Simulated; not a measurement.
# CuC2N2S2, r2SCAN +U: a self-consistent calculation at fixed positions

Program: an electronic-structure code (development build), plane waves with its own PAW datasets. The cell is strained, with displaced atoms. It was generated, and needn't be a real material.

## Input

Lengths are in Å, energies in eV and positions fractional. Keys for the starting density, mixing and convergence are left out.

```yaml
crystal:
  lattice:
    - [4.002741, -0.014151, -0.000741]
    - [1.678574, 5.261647, 0.022558]
    - [0.527683, 1.146543, 6.069026]
  atoms:
    - { symbol: Cu, position: [0.000654, 0.003778, 0.994678], spin: 1.0 }
    - { symbol: C, position: [0.215792, 0.519495, 0.794596], spin: 0.0 }
    - { symbol: C, position: [0.763178, 0.477142, 0.221895], spin: 0.0 }
    - { symbol: "N", position: [0.830983, 0.279861, 0.156976], spin: 0.0 }
    - { symbol: "N", position: [0.139589, 0.722278, 0.844554], spin: 0.0 }
    - { symbol: S, position: [0.3211, 0.225808, 0.709366], spin: 0.0 }
    - { symbol: S, position: [0.688064, 0.763193, 0.280572], spin: 0.0 }
kpoints:
  mp_grid: { grid: [5, 4, 3], shift: [0.0, 0.5, 0.0] }
magnetization:
  spin_polarized: true
scf:
  occupations: { method: cold, width: 0.0163 }
hamiltonian:
  pseudopotentials: { kind: paw }
  xc: r2scan
  hubbard:
    projectors: all-electron-ortho-atomic
    sites: [{ species: Cu, l: d, u: 3.83, j: 0.93 }]
basis:
  ecutwfc: 500
```

## Result

- Free energy: -9713.4274 eV per cell, -1387.6325 eV per atom (its zero depends on the PAW datasets)
- Energy extrapolated to zero smearing: -9713.4274 eV per cell
- Valence electrons: 49
- k-points at the start of the run: 30
- Spin: collinear
- Total spin moment of the cell: about 1.0 μB

Electrons near each atom are the smooth valence density's integral over a sphere (radii in Å: Cu 1.40, C 1.06, N 1.02, S 1.32). The spheres may overlap, only waves up to 11 Å⁻¹ are summed, and the values aren't ionic charges. The spin moments are the program's own, from other spheres that don't overlap.

| Atom | Electrons | Spin moment, μB |
|---|---|---|
| Cu 1 | 18.72 | 0.54 |
| C 2 | 4.71 | -0.01 |
| C 3 | 4.79 | -0.01 |
| N 4 | 5.34 | 0.05 |
| N 5 | 5.39 | 0.04 |
| S 6 | 5.47 | 0.06 |
| S 7 | 5.66 | 0.05 |

Eigenvalues of the Hubbard occupation matrices (spin up; spin down):

- Cu 1 3d: 0.98 0.99 0.99 0.99 1.00; 0.51 0.99 0.99 0.99 1.00

Long-wave Fourier components of the smooth valence density, as the integral over the cell of the density times exp(-iG·r), in electrons:

| h k l | d, Å | Re | Im |
|---|---|---|---|
| 0 0 1 | 6.064 | 21.9 | 0.40 |
| 0 1 0 | 5.171 | 10.2 | -0.43 |
| 0 1 1 | 4.366 | 14.3 | 0.84 |
| 1 0 0 | 3.817 | 18.2 | 0.50 |
| 1 1 0 | 3.613 | 14.5 | -0.04 |
| 0 1 -1 | 3.610 | 13.8 | -0.97 |
| 1 1 1 | 3.341 | 8.44 | -0.15 |
| 1 0 1 | 3.265 | 32.4 | 1.16 |
| 1 0 -1 | 3.196 | 3.36 | -1.05 |
| 0 0 2 | 3.032 | 3.32 | 1.12 |
| 1 1 -1 | 2.911 | 27.2 | 0.14 |
| 0 1 2 | 2.864 | 9.63 | 0.18 |
| 1 -1 0 | 2.717 | 10.8 | -0.59 |
| 0 2 0 | 2.586 | 7.46 | -0.80 |

This state isn't known to be the ground state.
